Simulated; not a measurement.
# Au7Rb2K, PBE: a self-consistent calculation at fixed positions

Program: an electronic-structure code (development build), plane waves with its own PAW datasets. The cell is a crystal's, with a point defect. It was generated, and needn't be a real material.

## Input

Lengths are in Å, energies in eV and positions fractional. Keys for the starting density, mixing and convergence are left out.

```yaml
crystal:
  lattice:
    - [5.731494, 0.112542, -0.027152]
    - [2.732228, -6.680939, 0.055297]
    - [0.035286, 0.075442, -7.330759]
  atoms:
    - { symbol: Au, position: [0.106367, 0.74913, 0.809194] }
    - { symbol: Au, position: [0.931498, 0.218032, 0.77915] }
    - { symbol: Au, position: [0.883631, 0.208062, 0.166117] }
    - { symbol: Au, position: [0.127483, 0.751296, 0.214659] }
    - { symbol: Rb, position: [0.636353, 0.702406, 0.533961] }
    - { symbol: K, position: [0.328898, 0.300187, 0.503173] }
    - { symbol: Rb, position: [0.488003, 0.987559, 0.985902] }
    - { symbol: Au, position: [0.447788, 0.495921, 0.999415] }
    - { symbol: Au, position: [0.986082, 0.482658, 0.963941] }
    - { symbol: Au, position: [0.974393, 0.969523, 0.509995] }
kpoints:
  mp_grid: { grid: [4, 3, 3], shift: [0.5, 0.0, 0.0] }
magnetization:
  spin_polarized: false
scf:
  occupations: { method: fermi_dirac }
  lower_state_search: "off"
hamiltonian:
  pseudopotentials: { kind: paw }
  xc: pbe
basis:
  ecutwfc: 420
```

## Result

- Free energy: -100119.1582 eV per cell, -10011.9158 eV per atom (its zero depends on the PAW datasets)
- Energy extrapolated to zero smearing: -100119.1242 eV per cell
- Valence electrons: 160
- k-points at the start of the run: 18
- Spin: not polarised

Electrons near each atom are the smooth valence density's integral over a sphere (radii in Å: Au 1.40, Rb 1.40, K 1.40). The spheres may overlap, only waves up to 11 Å⁻¹ are summed, and the values aren't ionic charges.

| Atom | Electrons |
|---|---|
| Au 1 | 17.94 |
| Au 2 | 17.96 |
| Au 3 | 17.75 |
| Au 4 | 17.86 |
| Rb 5 | 7.47 |
| K 6 | 7.82 |
| Rb 7 | 7.48 |
| Au 8 | 17.89 |
| Au 9 | 18.02 |
| Au 10 | 17.89 |

Long-wave Fourier components of the smooth valence density, as its integral over the cell times exp(-iG·r), in electrons:

| h k l | d, Å | Re | Im |
|---|---|---|---|
| 0 0 1 | 7.329 | 31.5 | 8.81 |
| 0 1 0 | 6.732 | -6.60 | 2.23 |
| 1 0 0 | 5.347 | 53.2 | -6.98 |
| 1 1 0 | 5.198 | 44.0 | 8.48 |
| 0 1 -1 | 5.009 | -35.3 | -2.18 |
| 0 1 1 | 4.909 | -31.6 | -8.42 |
| 1 0 1 | 4.354 | 0.57 | 2.73 |
| 1 0 -1 | 4.286 | 1.66 | -11.9 |
| 1 1 1 | 4.240 | 6.22 | -11.0 |
| 1 1 -1 | 4.239 | -4.24 | 4.46 |
| 0 0 2 | 3.665 | 13.1 | -0.74 |
| 1 -1 0 | 3.602 | -8.93 | 10.1 |
| 1 2 0 | 3.467 | -15.6 | 1.36 |
| 0 2 0 | 3.366 | -15.2 | -1.88 |

This state isn't known to be the ground state.
